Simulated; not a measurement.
# Rh4Si4, a composed functional: a self-consistent calculation at fixed positions

Program: an electronic-structure code (development build), plane waves with its own PAW datasets. The cell is strained, with displaced atoms. It was generated, and needn't be a real material.

## Input

Lengths are in Å, energies in eV and positions fractional. Keys for the starting density, mixing and convergence are left out.

```yaml
crystal:
  lattice:
    - [4.607366, -0.000567, 0.000301]
    - [-0.000564, 4.603839, 0.005172]
    - [2.17804, 0.005369, 5.019092]
  atoms:
    - { symbol: Rh, position: [0.20191, 0.846776, 0.094967] }
    - { symbol: Rh, position: [0.304694, 0.350369, 0.389118] }
    - { symbol: Rh, position: [0.791813, 0.170599, 0.896672] }
    - { symbol: Rh, position: [0.697562, 0.654159, 0.602213] }
    - { symbol: Si, position: [0.201535, 0.859843, 0.609647] }
    - { symbol: Si, position: [0.307596, 0.368961, 0.887326] }
    - { symbol: Si, position: [0.808855, 0.145783, 0.38912] }
    - { symbol: Si, position: [0.703723, 0.634894, 0.089805] }
kpoints:
  mp_grid: { grid: [4, 4, 4], shift: [0.5, 0.5, 0.5] }
magnetization:
  spin_polarized: false
scf:
  occupations: { method: fermi_dirac }
  lower_state_search: "off"
hamiltonian:
  pseudopotentials: { kind: paw }
  xc: { exchange: { rpw86: 0.23, pbe: 0.77 }, correlation: lyp }
basis:
  ecutwfc: 420
```

## Result

- Free energy: -28201.2333 eV per cell, -3525.1542 eV per atom (its zero depends on the PAW datasets)
- Energy extrapolated to zero smearing: -28201.2203 eV per cell
- Valence electrons: 84
- k-points at the start of the run: 32
- Spin: not polarised

Electrons near each atom are the smooth valence density's integral over a sphere (radii in Å: Rh 1.40, Si 1.40). The spheres may overlap, only waves up to 11 Å⁻¹ are summed, and the values aren't ionic charges.

| Atom | Electrons |
|---|---|
| Rh 1 | 16.63 |
| Rh 2 | 16.63 |
| Rh 3 | 16.66 |
| Rh 4 | 16.67 |
| Si 5 | 3.71 |
| Si 6 | 3.89 |
| Si 7 | 3.75 |
| Si 8 | 3.86 |

Long-wave Fourier components of the smooth valence density, as its integral over the cell times exp(-iG·r), in electrons:

| h k l | d, Å | Re | Im |
|---|---|---|---|
| 0 0 1 | 5.019 | 0.97 | 0.27 |
| 0 1 0 | 4.604 | -1.71 | -0.58 |
| 1 0 0 | 4.226 | -1.35 | 0.22 |
| 1 0 1 | 4.147 | -14.8 | -0.58 |
| 0 1 1 | 3.397 | 17.3 | -0.62 |
| 0 1 -1 | 3.389 | 18.2 | -0.56 |
| 1 -1 0 | 3.115 | 7.41 | -0.99 |
| 1 1 0 | 3.112 | 9.63 | -0.54 |
| 1 1 1 | 3.083 | 31.6 | 0.02 |
| 1 -1 1 | 3.080 | -30.8 | -2.59 |
| 1 0 -1 | 2.740 | 29.6 | -0.46 |
| 1 0 2 | 2.675 | 0.36 | -0.21 |
| 0 0 2 | 2.510 | 10.4 | 0.58 |
| 1 -1 -1 | 2.356 | -16.7 | 0.13 |

This state isn't known to be the ground state.
